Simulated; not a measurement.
# HGeGaCa, revPBE: a self-consistent calculation at fixed positions

Program: an electronic-structure code (development build), plane waves with its own PAW datasets. The cell is a known structure type with other elements put in, then strained and with its atoms displaced. It was generated, and needn't be a real material.

## Input

Lengths are in Å, energies in eV and positions fractional. Keys for the starting density, mixing and convergence are left out.

```yaml
crystal:
  lattice:
    - [2.165197, 3.728981, 0.06444]
    - [-2.127645, 3.7073, -0.011649]
    - [0.086199, 0.034529, 4.849894]
  atoms:
    - { symbol: H, position: [0.663128, 0.673968, 0.964309] }
    - { symbol: Ge, position: [0.274619, 0.369146, 0.423746] }
    - { symbol: Ga, position: [0.646708, 0.669231, 0.607579] }
    - { symbol: Ca, position: [0.99835, 0.06119, 0.037949] }
kpoints:
  mp_grid: { grid: [5, 5, 4], shift: [0.5, 0.0, 0.5] }
magnetization:
  spin_polarized: false
scf:
  occupations: { method: fermi_dirac }
  lower_state_search: "off"
hamiltonian:
  pseudopotentials: { kind: paw }
  xc: revpbe
basis:
  ecutwfc: 420
```

## Result

- Free energy: -9923.2915 eV per cell, -2480.8229 eV per atom (its zero depends on the PAW datasets)
- Energy extrapolated to zero smearing: -9923.2904 eV per cell
- Valence electrons: 38
- k-points at the start of the run: 50
- Spin: not polarised

Electrons near each atom are the smooth valence density's integral over a sphere (radii in Å: H 0.66, Ge 1.40, Ga 1.40, Ca 1.40). The spheres may overlap, only waves up to 11 Å⁻¹ are summed, and the values aren't ionic charges.

| Atom | Electrons |
|---|---|
| H 1 | 0.67 |
| Ge 2 | 12.94 |
| Ga 3 | 12.09 |
| Ca 4 | 8.40 |

Long-wave Fourier components of the smooth valence density, as its integral over the cell times exp(-iG·r), in electrons:

| h k l | d, Å | Re | Im |
|---|---|---|---|
| 0 0 1 | 4.847 | -11.0 | -0.20 |
| 1 0 0 | 3.732 | -1.69 | -2.00 |
| 1 1 0 | 3.718 | -5.16 | -3.78 |
| 0 1 0 | 3.701 | -6.63 | -0.91 |
| 1 0 1 | 3.013 | 1.58 | -0.66 |
| 0 1 -1 | 2.975 | 22.7 | -0.32 |
| 1 1 1 | 2.970 | 21.1 | -3.61 |
| 1 1 -1 | 2.930 | 4.38 | -1.99 |
| 0 1 1 | 2.909 | 4.94 | -2.30 |
| 1 0 -1 | 2.905 | 19.3 | 7.44 |
| 0 0 2 | 2.424 | 11.2 | -2.79 |
| 2 1 0 | 2.155 | 18.1 | 4.05 |
| 1 -1 0 | 2.145 | 17.7 | 6.86 |
| 1 2 0 | 2.137 | 18.2 | -2.67 |

This state isn't known to be the ground state.
